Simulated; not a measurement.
# Rb2Cu2Se8Gd4, a composed functional: a self-consistent calculation at fixed positions

Program: an electronic-structure code (development build), plane waves with its own PAW datasets. The cell is strained, with displaced atoms. It was generated, and needn't be a real material.

## Input

Lengths are in Å, energies in eV and positions fractional. Keys for the starting density, mixing and convergence are left out.

```yaml
crystal:
  lattice:
    - [4.040099, -0.003504, 0.006023]
    - [2.026046, -6.901541, 0.021804]
    - [-0.020878, 0.038066, -14.179941]
  atoms:
    - { symbol: Rb, position: [0.111962, 0.781269, 0.747036] }
    - { symbol: Rb, position: [0.899468, 0.217518, 0.25366] }
    - { symbol: Cu, position: [0.827512, 0.321622, 0.748083] }
    - { symbol: Cu, position: [0.162581, 0.680726, 0.247028] }
    - { symbol: Se, position: [0.995781, 0.009795, 0.996135] }
    - { symbol: Se, position: [0.993161, 0.000336, 0.496953] }
    - { symbol: Gd, position: [0.348266, 0.270511, 0.932547] }
    - { symbol: Gd, position: [0.639311, 0.730366, 0.433827] }
    - { symbol: Gd, position: [0.631554, 0.720664, 0.060761] }
    - { symbol: Gd, position: [0.37841, 0.268103, 0.565932] }
    - { symbol: Se, position: [0.439028, 0.143144, 0.750231] }
    - { symbol: Se, position: [0.571546, 0.863933, 0.250318] }
    - { symbol: Se, position: [0.26079, 0.478893, 0.390141] }
    - { symbol: Se, position: [0.734037, 0.535901, 0.889899] }
    - { symbol: Se, position: [0.736208, 0.535778, 0.607651] }
    - { symbol: Se, position: [0.247132, 0.473295, 0.106312] }
kpoints:
  mp_grid: { grid: [5, 3, 2], shift: [0.5, 0.5, 0.0] }
magnetization:
  spin_polarized: false
scf:
  occupations: { method: fermi_dirac }
  lower_state_search: standard
hamiltonian:
  pseudopotentials: { kind: paw }
  xc: { exchange: r2scan, correlation: pbesol }
basis:
  ecutwfc: 500
```

## Result

- Free energy: -101138.9605 eV per cell, -6321.1850 eV per atom (its zero depends on the PAW datasets)
- Energy extrapolated to zero smearing: -101138.6760 eV per cell
- Valence electrons: 256
- k-points at the start of the run: 16
- Spin: not polarised

Electrons near each atom are the smooth valence density's integral over a sphere (radii in Å: Rb 1.40, Cu 1.40, Se 1.40, Gd 1.40). The spheres may overlap, only waves up to 11 Å⁻¹ are summed, and the values aren't ionic charges.

| Atom | Electrons |
|---|---|
| Rb 1 | 7.53 |
| Rb 2 | 7.52 |
| Cu 3 | 18.68 |
| Cu 4 | 18.65 |
| Se 5 | 15.16 |
| Se 6 | 15.19 |
| Gd 7 | 15.85 |
| Gd 8 | 15.85 |
| Gd 9 | 15.84 |
| Gd 10 | 15.81 |
| Se 11 | 15.34 |
| Se 12 | 15.28 |
| Se 13 | 15.30 |
| Se 14 | 15.30 |
| Se 15 | 15.27 |
| Se 16 | 15.30 |

Long-wave Fourier components of the smooth valence density, as the integral over the cell of the density times exp(-iG·r), in electrons:

| h k l | d, Å | Re | Im |
|---|---|---|---|
| 0 0 1 | 14.180 | -0.01 | 0.85 |
| 0 0 2 | 7.090 | 4.75 | 1.56 |
| 0 1 0 | 6.900 | -30.6 | 0.80 |
| 0 1 -1 | 6.217 | -58.7 | -0.41 |
| 0 1 1 | 6.191 | 56.2 | -0.96 |
| 0 1 -2 | 4.958 | 5.70 | -1.29 |
| 0 1 2 | 4.931 | 5.07 | 2.25 |
| 0 0 3 | 4.727 | 1.67 | 0.62 |
| 0 1 -3 | 3.909 | -1.59 | -2.65 |
| 0 1 3 | 3.890 | 0.45 | 1.42 |
| 1 1 0 | 3.879 | -9.93 | 0.76 |
| 1 0 0 | 3.876 | -9.16 | 1.72 |
| 1 1 -1 | 3.746 | -26.1 | -3.49 |
| 1 0 -1 | 3.740 | 29.1 | 0.06 |

This state isn't known to be the ground state. Spin polarisation was switched off, and a magnetic state may lie much lower.
